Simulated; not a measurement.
# CuLi, PBE: a self-consistent calculation at fixed positions

Program: an electronic-structure code (development build), plane waves with its own PAW datasets. The system is an isolated atom, molecule or cluster in a periodic box.

## Input

Lengths are in Å, energies in eV and positions fractional. Keys for the starting density, mixing and convergence are left out.

```yaml
crystal:
  lattice:
    - [10.318561, 0.0, 0.0]
    - [0.0, 12.810193, 0.0]
    - [0.0, 0.0, 11.446486]
  atoms:
    - { symbol: Cu, position: [0.500697, 0.899547, 0.259286] }
    - { symbol: Li, position: [0.423735, 0.145101, 0.172294] }
kpoints:
  mp_grid: { grid: [1, 1, 1], shift: [0.0, 0.0, 0.0] }
magnetization:
  spin_polarized: false
scf:
  occupations: { method: gaussian, width: 0.0902 }
  lower_state_search: "off"
hamiltonian:
  pseudopotentials: { kind: paw }
  xc: pbe
basis:
  ecutwfc: 420
```

## Result

- Free energy: -6825.8894 eV per cell, -3412.9447 eV per atom (its zero depends on the PAW datasets)
- Energy extrapolated to zero smearing: -6825.8894 eV per cell
- Valence electrons: 22
- k-points at the start of the run: 1
- Spin: not polarised

Electrons near each atom are the smooth valence density's integral over a sphere (radii in Å: Cu 1.40, Li 1.40). The spheres may overlap, only waves up to 11 Å⁻¹ are summed, and the values aren't ionic charges.

| Atom | Electrons |
|---|---|
| Cu 1 | 17.99 |
| Li 2 | 2.14 |

Long-wave Fourier components of the smooth valence density, as its integral over the cell times exp(-iG·r), in electrons:

| h k l | d, Å | Re | Im |
|---|---|---|---|
| 0 1 0 | 12.810 | 17.0 | 9.23 |
| 0 0 1 | 11.447 | 0.05 | -21.1 |
| 1 0 0 | 10.319 | -21.0 | -1.04 |
| 0 1 1 | 8.535 | 9.06 | -17.8 |
| 0 1 -1 | 8.535 | -9.36 | 14.9 |
| 1 1 0 | 8.036 | -17.1 | -9.82 |
| 1 -1 0 | 8.036 | -15.5 | 8.54 |
| 1 0 1 | 7.664 | -0.80 | 19.7 |
| 1 0 -1 | 7.664 | 0.96 | -20.6 |
| 1 1 1 | 6.577 | -9.81 | 17.4 |
| 1 1 -1 | 6.577 | 9.57 | -15.4 |
| 1 -1 1 | 6.577 | 9.19 | 13.4 |
| 1 -1 -1 | 6.577 | -8.02 | -16.6 |
| 0 2 0 | 6.405 | 5.25 | 14.8 |

This state isn't known to be the ground state.
